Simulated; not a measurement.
# Na6P2S7, a composed functional: a self-consistent calculation at fixed positions

Program: an electronic-structure code (development build), plane waves with its own PAW datasets. The cell is a crystal's, with a point defect. It was generated, and needn't be a real material.

## Input

Lengths are in Å, energies in eV and positions fractional. Keys for the starting density, mixing and convergence are left out.

```yaml
crystal:
  lattice:
    - [6.961977, -0.172185, 0.105601]
    - [-0.172185, 7.025134, -0.076654]
    - [0.10749, -0.078026, 7.167689]
  atoms:
    - { symbol: Na, position: [0.996361, 0.486238, 0.427985] }
    - { symbol: Na, position: [0.494592, 0.00988, 0.568379] }
    - { symbol: Na, position: [0.49474, 0.006041, 0.06989] }
    - { symbol: Na, position: [0.009798, 0.512597, 0.918006] }
    - { symbol: Na, position: [0.979457, 0.997781, 0.005409] }
    - { symbol: Na, position: [0.493972, 0.51064, 0.506435] }
    - { symbol: P, position: [0.006856, 0.99274, 0.496913] }
    - { symbol: P, position: [0.4911, 0.513548, 0.008021] }
    - { symbol: S, position: [0.30523, 0.32869, 0.172268] }
    - { symbol: S, position: [0.33983, 0.683174, 0.838815] }
    - { symbol: S, position: [0.683472, 0.661648, 0.183189] }
    - { symbol: S, position: [0.654386, 0.304485, 0.840575] }
    - { symbol: S, position: [0.81335, 0.129007, 0.338446] }
    - { symbol: S, position: [0.855567, 0.827511, 0.658478] }
    - { symbol: S, position: [0.195872, 0.835287, 0.322388] }
kpoints:
  mp_grid: { grid: [3, 3, 3], shift: [0.0, 0.5, 0.5] }
magnetization:
  spin_polarized: false
scf:
  occupations: { method: gaussian, width: 0.1332 }
  lower_state_search: "off"
hamiltonian:
  pseudopotentials: { kind: paw }
  xc: { exchange: pbe, correlation: lyp }
total_charge: -1
basis:
  ecutwfc: 420
```

## Result

- Free energy: -16766.3281 eV per cell, -1117.7552 eV per atom (its zero depends on the PAW datasets)
- Energy extrapolated to zero smearing: -16766.3019 eV per cell
- Valence electrons: 107
- k-points at the start of the run: 14
- Spin: not polarised

Electrons near each atom are the smooth valence density's integral over a sphere (radii in Å: Na 1.40, P 1.39, S 1.32). The spheres may overlap, only waves up to 11 Å⁻¹ are summed, and the values aren't ionic charges.

| Atom | Electrons |
|---|---|
| Na 1 | 8.25 |
| Na 2 | 8.24 |
| Na 3 | 8.30 |
| Na 4 | 8.28 |
| Na 5 | 8.23 |
| Na 6 | 8.23 |
| P 7 | 5.38 |
| P 8 | 5.23 |
| S 9 | 5.42 |
| S 10 | 5.51 |
| S 11 | 5.45 |
| S 12 | 5.37 |
| S 13 | 5.51 |
| S 14 | 5.66 |
| S 15 | 5.44 |

Long-wave Fourier components of the smooth valence density, as its integral over the cell times exp(-iG·r), in electrons:

| h k l | d, Å | Re | Im |
|---|---|---|---|
| 0 0 1 | 7.164 | 1.94 | -5.28 |
| 0 1 0 | 7.018 | -0.21 | 5.30 |
| 1 0 0 | 6.953 | -2.67 | 3.29 |
| 0 1 -1 | 5.066 | 4.37 | 1.14 |
| 1 0 1 | 5.064 | -1.80 | -3.61 |
| 1 -1 0 | 5.064 | -5.38 | 0.94 |
| 0 1 1 | 4.962 | -1.75 | -4.24 |
| 1 0 -1 | 4.918 | 4.20 | -0.21 |
| 1 1 0 | 4.823 | 1.22 | 6.16 |
| 1 -1 1 | 4.208 | 2.23 | -4.25 |
| 1 -1 -1 | 4.066 | -0.36 | 4.45 |
| 1 1 1 | 4.012 | -4.82 | 3.35 |
| 1 1 -1 | 3.990 | 3.39 | -1.71 |
| 0 0 2 | 3.582 | 23.5 | 2.99 |

This state isn't known to be the ground state.
